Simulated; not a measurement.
# Pd4Ge4Lu4, PBE: a self-consistent calculation at fixed positions

Program: an electronic-structure code (development build), plane waves with its own PAW datasets. The cell is a known structure type with other elements put in, then strained and with its atoms displaced. It was generated, and needn't be a real material.

## Input

Lengths are in Å, energies in eV and positions fractional. Keys for the starting density, mixing and convergence are left out.

```yaml
crystal:
  lattice:
    - [7.048403, -0.04922, -0.013369]
    - [-0.030509, 4.306854, -0.090159]
    - [-0.014214, -0.15464, 7.389741]
  atoms:
    - { symbol: Pd, position: [0.206064, 0.274873, 0.523062] }
    - { symbol: Pd, position: [0.350587, 0.716408, 0.07919] }
    - { symbol: Pd, position: [0.668589, 0.26519, 0.912666] }
    - { symbol: Pd, position: [0.861021, 0.678053, 0.421962] }
    - { symbol: Ge, position: [0.768808, 0.201446, 0.647006] }
    - { symbol: Ge, position: [0.705511, 0.796941, 0.090558] }
    - { symbol: Ge, position: [0.277975, 0.214654, 0.914639] }
    - { symbol: Ge, position: [0.202619, 0.751548, 0.417364] }
    - { symbol: Lu, position: [0.454444, 0.269519, 0.283313] }
    - { symbol: Lu, position: [0.040955, 0.772663, 0.788234] }
    - { symbol: Lu, position: [0.990392, 0.281923, 0.182609] }
    - { symbol: Lu, position: [0.47273, 0.770933, 0.732102] }
kpoints:
  mp_grid: { grid: [3, 4, 3], shift: [0.5, 0.5, 0.5] }
magnetization:
  spin_polarized: false
scf:
  occupations: { method: fermi_dirac }
  lower_state_search: "off"
hamiltonian:
  pseudopotentials: { kind: paw }
  xc: pbe
basis:
  ecutwfc: 420
```

## Result

- Free energy: -104007.5889 eV per cell, -8667.2991 eV per atom (its zero depends on the PAW datasets)
- Energy extrapolated to zero smearing: -104007.4879 eV per cell
- Valence electrons: 228
- k-points at the start of the run: 18
- Spin: not polarised

Electrons near each atom are the smooth valence density's integral over a sphere (radii in Å: Pd 1.40, Ge 1.40, Lu 1.40). The spheres may overlap, only waves up to 11 Å⁻¹ are summed, and the values aren't ionic charges.

| Atom | Electrons |
|---|---|
| Pd 1 | 17.71 |
| Pd 2 | 17.69 |
| Pd 3 | 17.80 |
| Pd 4 | 17.37 |
| Ge 5 | 13.37 |
| Ge 6 | 13.18 |
| Ge 7 | 13.35 |
| Ge 8 | 13.62 |
| Lu 9 | 23.09 |
| Lu 10 | 22.95 |
| Lu 11 | 22.97 |
| Lu 12 | 23.04 |

Long-wave Fourier components of the smooth valence density, as its integral over the cell times exp(-iG·r), in electrons:

| h k l | d, Å | Re | Im |
|---|---|---|---|
| 0 0 1 | 7.385 | 8.28 | 0.59 |
| 1 0 0 | 7.048 | -2.77 | -16.9 |
| 1 0 -1 | 5.109 | -11.4 | 11.8 |
| 1 0 1 | 5.088 | -19.4 | 4.21 |
| 0 1 0 | 4.304 | -4.51 | -1.03 |
| 0 1 -1 | 3.788 | 33.4 | -18.6 |
| 1 -1 0 | 3.696 | -8.59 | -1.24 |
| 0 0 2 | 3.692 | -19.9 | 4.74 |
| 0 1 1 | 3.652 | -21.8 | 13.8 |
| 1 1 0 | 3.650 | -0.09 | 4.73 |
| 2 0 0 | 3.524 | 6.11 | 11.5 |
| 1 -1 1 | 3.351 | -3.61 | -1.83 |
| 1 1 -1 | 3.322 | 12.4 | -31.3 |
| 1 0 -2 | 3.276 | -4.86 | -4.44 |

This state isn't known to be the ground state.
